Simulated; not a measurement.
# Os2Sc2O4, PBE: a self-consistent calculation at fixed positions

Program: an electronic-structure code (development build), plane waves with its own PAW datasets. The cell is a known structure type with other elements put in, at an estimated volume. It was generated, and needn't be a real material.

## Input

Lengths are in Å, energies in eV and positions fractional. Keys for the starting density, mixing and convergence are left out.

```yaml
crystal:
  lattice:
    - [3.264473, 0.0, 0.0]
    - [-1.632236, 2.827119, 0.0]
    - [0.0, 0.0, 11.496831]
  atoms:
    - { symbol: Os, position: [0.3333, 0.6667, 0.25], spin: 2, spin_axis: [1.0, 0.0, 0.0] }
    - { symbol: Os, position: [0.6666, 0.3333, 0.75], spin: 2, spin_axis: [-0.5, 0.86602, 0.0] }
    - { symbol: Sc, position: [0.0, 0.0, 0.0] }
    - { symbol: Sc, position: [0.0, 0.0, 0.5] }
    - { symbol: O, position: [0.3333, 0.6667, 0.09] }
    - { symbol: O, position: [0.6666, 0.3333, 0.59] }
    - { symbol: O, position: [0.3333, 0.6667, 0.41] }
    - { symbol: O, position: [0.6667, 0.3334, 0.91] }
kpoints:
  mp_grid: { grid: [6, 6, 2], shift: [0.0, 0.0, 0.0] }
magnetization:
  noncollinear: true
  spin_orbit: false
scf:
  occupations: { method: fermi_dirac, width: 0.0258 }
hamiltonian:
  pseudopotentials: { kind: paw }
  xc: pbe
basis:
  ecutwfc: 420
```

## Result

- Free energy: -29313.1303 eV per cell, -3664.1413 eV per atom (its zero depends on the PAW datasets)
- Energy extrapolated to zero smearing: -29313.1240 eV per cell
- Valence electrons: 78
- k-points at the start of the run: 40
- Spin: spinor wavefunctions
- Total spin moment of the cell: about (0.0, 0.0, 0.0) μB

Electrons near each atom are the smooth valence density's integral over a sphere (radii in Å: Os 1.40, Sc 1.40, O 0.95). The spheres may overlap, only waves up to 11 Å⁻¹ are summed, and the values aren't ionic charges. The spin moments are the program's own, under a smooth weight round each atom that overlaps its neighbours', so an atom can show some of a neighbour's spin and they needn't add up to the total.

| Atom | Electrons | Spin moment (x, y, z), μB |
|---|---|---|
| Os 1 | 15.13 | 1.04, -0.59, 0.00 |
| Os 2 | 15.13 | -1.04, 0.59, 0.00 |
| Sc 3 | 9.95 | 0.00, 0.00, 0.00 |
| Sc 4 | 9.94 | 0.00, 0.00, 0.00 |
| O 5 | 5.86 | 0.21, -0.12, 0.00 |
| O 6 | 5.86 | -0.21, 0.12, 0.00 |
| O 7 | 5.86 | 0.21, -0.12, 0.00 |
| O 8 | 5.86 | -0.21, 0.12, 0.00 |

Long-wave Fourier components of the smooth valence density, as its integral over the cell times exp(-iG·r), in electrons:

| h k l | d, Å | Re | Im |
|---|---|---|---|
| 0 0 2 | 5.748 | 0.51 | 0.00 |
| 0 0 4 | 2.874 | 18.9 | 0.00 |
| 0 1 0 | 2.827 | -4.98 | 0.00 |
| 1 0 0 | 2.827 | -4.98 | 0.00 |
| 1 -1 0 | 2.827 | -4.99 | -0.01 |
| 0 1 1 | 2.745 | 21.8 | 0.00 |
| 0 1 -1 | 2.745 | -21.8 | 0.00 |
| 1 0 1 | 2.745 | -21.8 | 0.00 |
| 1 0 -1 | 2.745 | 21.8 | 0.01 |
| 1 -1 1 | 2.745 | 21.8 | 0.01 |
| 1 -1 -1 | 2.745 | -21.8 | -0.01 |
| 0 1 2 | 2.537 | 14.8 | 0.00 |
| 0 1 -2 | 2.537 | 14.8 | 0.00 |
| 1 0 2 | 2.537 | 14.8 | 0.00 |

This state isn't known to be the ground state.
